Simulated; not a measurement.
# Ag2Hg4Ti2, PBE with spin-orbit coupling: a self-consistent calculation at fixed positions

Program: an electronic-structure code (development build), plane waves with its own PAW datasets. The cell matches entry 1509376 of the Crystallography Open Database, at 0.995 times its volume per atom.

## Input

Lengths are in Å, energies in eV and positions fractional. Keys for the starting density, mixing and convergence are left out.

```yaml
crystal:
  lattice:
    - [4.1429, 4.1429, 0.0]
    - [0.0, 4.1429, 4.053054]
    - [4.1429, 0.0, 4.053054]
  atoms:
    - { symbol: Ag, position: [0.0, 0.0, 0.0] }
    - { symbol: Ag, position: [0.5, 0.5, 0.5] }
    - { symbol: Hg, position: [0.0, 0.5, 0.0] }
    - { symbol: Hg, position: [0.5, 0.0, 0.5] }
    - { symbol: Hg, position: [0.0, 0.0, 0.5] }
    - { symbol: Hg, position: [0.5, 0.5, 0.0] }
    - { symbol: Ti, position: [0.0, 0.5, 0.5], spin: 1, spin_axis: [0.71482, 0.0, 0.69931] }
    - { symbol: Ti, position: [0.5, 0.0, 0.0], spin: -1, spin_axis: [0.71482, 0.0, 0.69931] }
kpoints:
  mp_grid: { grid: [4, 4, 4], shift: [0.0, 0.5, 0.5] }
magnetization:
  noncollinear: true
  spin_orbit: true
scf:
  occupations: { method: fermi_dirac }
hamiltonian:
  pseudopotentials: { kind: paw_fr }
  xc: pbe
basis:
  ecutwfc: 420
```

## Result

- Free energy: -75600.5665 eV per cell, -9450.0708 eV per atom (its zero depends on the PAW datasets)
- Energy extrapolated to zero smearing: -75600.4726 eV per cell
- Valence electrons: 142
- k-points at the start of the run: 20
- Spin: spinor wavefunctions
- Total spin moment of the cell: about (0.0, 0.0, 0.0) μB

Electrons near each atom are the smooth valence density's integral over a sphere (radii in Å: Ag 1.40, Hg 1.40, Ti 1.40). The spheres may overlap, only waves up to 11 Å⁻¹ are summed, and the values aren't ionic charges. The spin moments are the program's own, under a smooth weight round each atom that overlaps its neighbours', so an atom can show some of a neighbour's spin and they needn't add up to the total.

| Atom | Electrons | Spin moment (x, y, z), μB |
|---|---|---|
| Ag 1 | 18.24 | 0.00, 0.00, 0.00 |
| Ag 2 | 18.24 | 0.00, 0.00, 0.00 |
| Hg 3 | 18.82 | 0.00, 0.00, 0.00 |
| Hg 4 | 18.82 | 0.00, 0.00, 0.00 |
| Hg 5 | 18.82 | 0.00, 0.00, 0.00 |
| Hg 6 | 18.82 | 0.00, 0.00, 0.00 |
| Ti 7 | 10.80 | 1.05, 0.00, 0.07 |
| Ti 8 | 10.80 | -1.05, 0.00, -0.07 |

Long-wave Fourier components of the smooth valence density, as its integral over the cell times exp(-iG·r), in electrons:

| h k l | d, Å | Re | Im |
|---|---|---|---|
| 1 0 1 | 4.143 | 12.3 | 0.00 |
| 1 1 0 | 4.143 | 12.3 | 0.00 |
| 0 1 1 | 4.053 | -13.1 | 0.00 |
| 0 1 -1 | 2.929 | -9.89 | 0.00 |
| 2 1 1 | 2.929 | -9.89 | 0.00 |
| 1 0 -1 | 2.897 | 10.5 | 0.00 |
| 1 1 2 | 2.897 | 10.5 | 0.00 |
| 1 -1 0 | 2.897 | 10.5 | 0.00 |
| 1 2 1 | 2.897 | 10.5 | 0.00 |
| 0 0 2 | 2.374 | 71.4 | 0.00 |
| 0 2 0 | 2.374 | 71.4 | 0.00 |
| 2 0 0 | 2.374 | 71.4 | 0.00 |
| 2 2 2 | 2.374 | 71.4 | 0.00 |
| 2 0 2 | 2.071 | 60.2 | 0.00 |

This state isn't known to be the ground state.
